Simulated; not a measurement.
# H3LaNi, PBE: a self-consistent calculation at fixed positions

Program: an electronic-structure code (development build), plane waves with its own PAW datasets. The cell is a known structure type with other elements put in, at an estimated volume. It was generated, and needn't be a real material.

## Input

Lengths are in Å, energies in eV and positions fractional. Keys for the starting density, mixing and convergence are left out.

```yaml
crystal:
  lattice:
    - [3.668854, 0.0, 0.0]
    - [0.0, 3.668854, 0.0]
    - [0.0, 0.0, 3.668854]
  atoms:
    - { symbol: H, position: [0.5, 0.0, 0.0] }
    - { symbol: H, position: [0.0, 0.5, 0.0] }
    - { symbol: H, position: [0.0, 0.0, 0.5] }
    - { symbol: La, position: [0.5, 0.5, 0.5] }
    - { symbol: Ni, position: [0.0, 0.0, 0.0] }
kpoints:
  mp_grid: { grid: [5, 5, 5], shift: [0.5, 0.5, 0.5] }
magnetization:
  spin_polarized: false
scf:
  occupations: { method: fermi_dirac }
  lower_state_search: "off"
hamiltonian:
  pseudopotentials: { kind: paw }
  xc: pbe
basis:
  ecutwfc: 420
```

## Result

- Free energy: -12139.6402 eV per cell, -2427.9280 eV per atom (its zero depends on the PAW datasets)
- Energy extrapolated to zero smearing: -12139.6083 eV per cell
- Valence electrons: 32
- k-points at the start of the run: 10
- Spin: not polarised

Electrons near each atom are the smooth valence density's integral over a sphere (radii in Å: H 0.66, La 1.40, Ni 1.38). The spheres may overlap, only waves up to 11 Å⁻¹ are summed, and the values aren't ionic charges.

| Atom | Electrons |
|---|---|
| H 1 | 0.66 |
| H 2 | 0.66 |
| H 3 | 0.66 |
| La 4 | 8.28 |
| Ni 5 | 17.90 |

Long-wave Fourier components of the smooth valence density, as its integral over the cell times exp(-iG·r), in electrons:

| h k l | d, Å | Re | Im |
|---|---|---|---|
| 0 0 1 | 3.669 | 10.2 | 0.00 |
| 0 1 0 | 3.669 | 10.2 | 0.00 |
| 1 0 0 | 3.669 | 10.2 | 0.00 |
| 0 1 1 | 2.594 | 15.0 | 0.00 |
| 0 1 -1 | 2.594 | 15.0 | 0.00 |
| 1 0 1 | 2.594 | 15.0 | 0.00 |
| 1 0 -1 | 2.594 | 15.0 | 0.00 |
| 1 1 0 | 2.594 | 15.0 | 0.00 |
| 1 -1 0 | 2.594 | 15.0 | 0.00 |
| 1 1 1 | 2.118 | 7.79 | 0.00 |
| 1 1 -1 | 2.118 | 7.79 | 0.00 |
| 1 -1 1 | 2.118 | 7.79 | 0.00 |
| 1 -1 -1 | 2.118 | 7.79 | 0.00 |
| 0 0 2 | 1.834 | 11.8 | 0.00 |

This state isn't known to be the ground state.
